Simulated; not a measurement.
# Li2Se4Cd, r2SCANh: a self-consistent calculation at fixed positions

Program: an electronic-structure code (development build), plane waves with its own PAW datasets. The cell is a known structure type with other elements put in, then strained and with its atoms displaced. It was generated, and needn't be a real material.

## Input

Lengths are in Å, energies in eV and positions fractional. Keys for the starting density, mixing and convergence are left out.

```yaml
crystal:
  lattice:
    - [-0.001082, 5.078091, -0.00115]
    - [5.079437, -0.001082, 0.002844]
    - [2.536426, 2.539617, -4.911322]
  atoms:
    - { symbol: Li, position: [0.79879, 0.204036, 0.496201] }
    - { symbol: Se, position: [0.409084, 0.450778, 0.699681] }
    - { symbol: Se, position: [0.614835, 0.088158, 0.276355] }
    - { symbol: Se, position: [0.911273, 0.832434, 0.757985] }
    - { symbol: Se, position: [0.152328, 0.648539, 0.257458] }
    - { symbol: Li, position: [0.472972, 0.527208, 0.00079] }
    - { symbol: Cd, position: [0.021351, 0.103182, 0.953729] }
kpoints:
  mp_grid: { grid: [3, 3, 2], shift: [0, 0, 0] }
magnetization:
  spin_polarized: false
scf:
  occupations: { method: cold, width: 0.1174 }
hamiltonian:
  pseudopotentials: { kind: paw }
  xc: r2scanh
basis:
  ecutwfc: 500
```

## Result

The hybrid ran on the mesh above. Its free energy and density were then corrected to a 4×4×4 mesh, by adding the change that an r2SCAN run showed between the two meshes.

- Free energy: -30586.9679 eV per cell, -4369.5668 eV per atom (its zero depends on the PAW datasets)
- Valence electrons: 90
- k-points at the start of the run: 10
- Spin: not polarised

Electrons near each atom are the smooth valence density's integral over a sphere (radii in Å: Li 1.40, Se 1.40, Cd 1.40). The spheres may overlap, only waves up to 11 Å⁻¹ are summed, and the values aren't ionic charges.

| Atom | Electrons |
|---|---|
| Li 1 | 3.63 |
| Se 2 | 15.33 |
| Se 3 | 15.31 |
| Se 4 | 15.15 |
| Se 5 | 15.02 |
| Li 6 | 3.98 |
| Cd 7 | 19.64 |

Long-wave Fourier components of the smooth valence density, as its integral over the cell times exp(-iG·r), in electrons:

| h k l | d, Å | Re | Im |
|---|---|---|---|
| 0 0 1 | 4.912 | 9.76 | 4.27 |
| 0 1 0 | 4.514 | 8.77 | -0.55 |
| 1 0 1 | 4.512 | 16.1 | 4.42 |
| 1 0 0 | 4.510 | 12.5 | -2.59 |
| 0 1 1 | 4.510 | 11.2 | -9.29 |
| 1 -1 0 | 3.592 | 11.6 | 8.89 |
| 1 1 1 | 3.591 | 13.1 | -5.32 |
| 1 -1 1 | 2.901 | 16.3 | 47.8 |
| 1 1 0 | 2.899 | 19.6 | 29.9 |
| 1 1 2 | 2.898 | 10.6 | -44.2 |
| 1 -1 -1 | 2.898 | 11.1 | -39.0 |
| 0 1 -1 | 2.754 | 10.3 | 0.64 |
| 1 0 2 | 2.753 | 4.49 | 12.0 |
| 1 0 -1 | 2.752 | 15.0 | -8.23 |

This state isn't known to be the ground state.
